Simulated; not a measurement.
# Se4K2Nb2, a composed functional: a self-consistent calculation at fixed positions

Program: an electronic-structure code (development build), plane waves with its own PAW datasets. The cell is a known structure type with other elements put in, then strained and with its atoms displaced. It was generated, and needn't be a real material.

## Input

Lengths are in Å, energies in eV and positions fractional. Keys for the starting density, mixing and convergence are left out.

```yaml
crystal:
  lattice:
    - [1.682103, 2.921888, 0.000834]
    - [-1.682676, 2.922219, -0.001371]
    - [0.010692, -0.001502, 16.302591]
  atoms:
    - { symbol: Se, position: [0.358813, 0.265219, 0.152206] }
    - { symbol: Se, position: [0.712735, 0.730495, 0.646249] }
    - { symbol: Se, position: [0.380975, 0.269917, 0.34375] }
    - { symbol: Se, position: [0.678161, 0.626129, 0.842365] }
    - { symbol: K, position: [0.010157, 0.003206, 0.001855] }
    - { symbol: K, position: [0.985102, 0.016242, 0.508615] }
    - { symbol: Nb, position: [0.02113, 0.957469, 0.244332] }
    - { symbol: Nb, position: [0.045298, 0.99073, 0.745398] }
kpoints:
  mp_grid: { grid: [6, 6, 2], shift: [0.5, 0.5, 0.0] }
magnetization:
  spin_polarized: false
scf:
  occupations: { method: fermi_dirac }
  lower_state_search: "off"
hamiltonian:
  pseudopotentials: { kind: paw }
  xc: { exchange: r2scan, correlation: pbe }
basis:
  ecutwfc: 500
```

## Result

- Free energy: -34129.7174 eV per cell, -4266.2147 eV per atom (its zero depends on the PAW datasets)
- Energy extrapolated to zero smearing: -34129.7168 eV per cell
- Valence electrons: 108
- k-points at the start of the run: 36
- Spin: not polarised

Electrons near each atom are the smooth valence density's integral over a sphere (radii in Å: Se 1.40, K 1.40, Nb 1.40). The spheres may overlap, only waves up to 11 Å⁻¹ are summed, and the values aren't ionic charges.

| Atom | Electrons |
|---|---|
| Se 1 | 15.55 |
| Se 2 | 15.51 |
| Se 3 | 15.39 |
| Se 4 | 15.46 |
| K 5 | 7.92 |
| K 6 | 7.97 |
| Nb 7 | 11.73 |
| Nb 8 | 11.66 |

Long-wave Fourier components of the smooth valence density, as its integral over the cell times exp(-iG·r), in electrons:

| h k l | d, Å | Re | Im |
|---|---|---|---|
| 0 0 1 | 16.303 | -0.50 | 0.08 |
| 0 0 2 | 8.151 | -28.3 | -3.57 |
| 0 0 3 | 5.434 | -0.69 | 2.01 |
| 0 0 4 | 4.076 | -9.16 | -3.20 |
| 0 0 5 | 3.260 | 3.08 | 1.30 |
| 1 1 0 | 2.922 | -4.79 | 1.36 |
| 0 1 0 | 2.916 | 11.6 | -1.52 |
| 1 0 0 | 2.916 | 0.83 | 1.91 |
| 1 1 -1 | 2.876 | -23.7 | -4.55 |
| 1 1 1 | 2.876 | 30.2 | -3.48 |
| 0 1 -1 | 2.871 | 27.6 | 2.86 |
| 1 0 1 | 2.871 | -28.6 | 3.59 |
| 0 1 1 | 2.870 | -33.8 | -6.98 |
| 1 0 -1 | 2.870 | 27.5 | -8.63 |

This state isn't known to be the ground state.
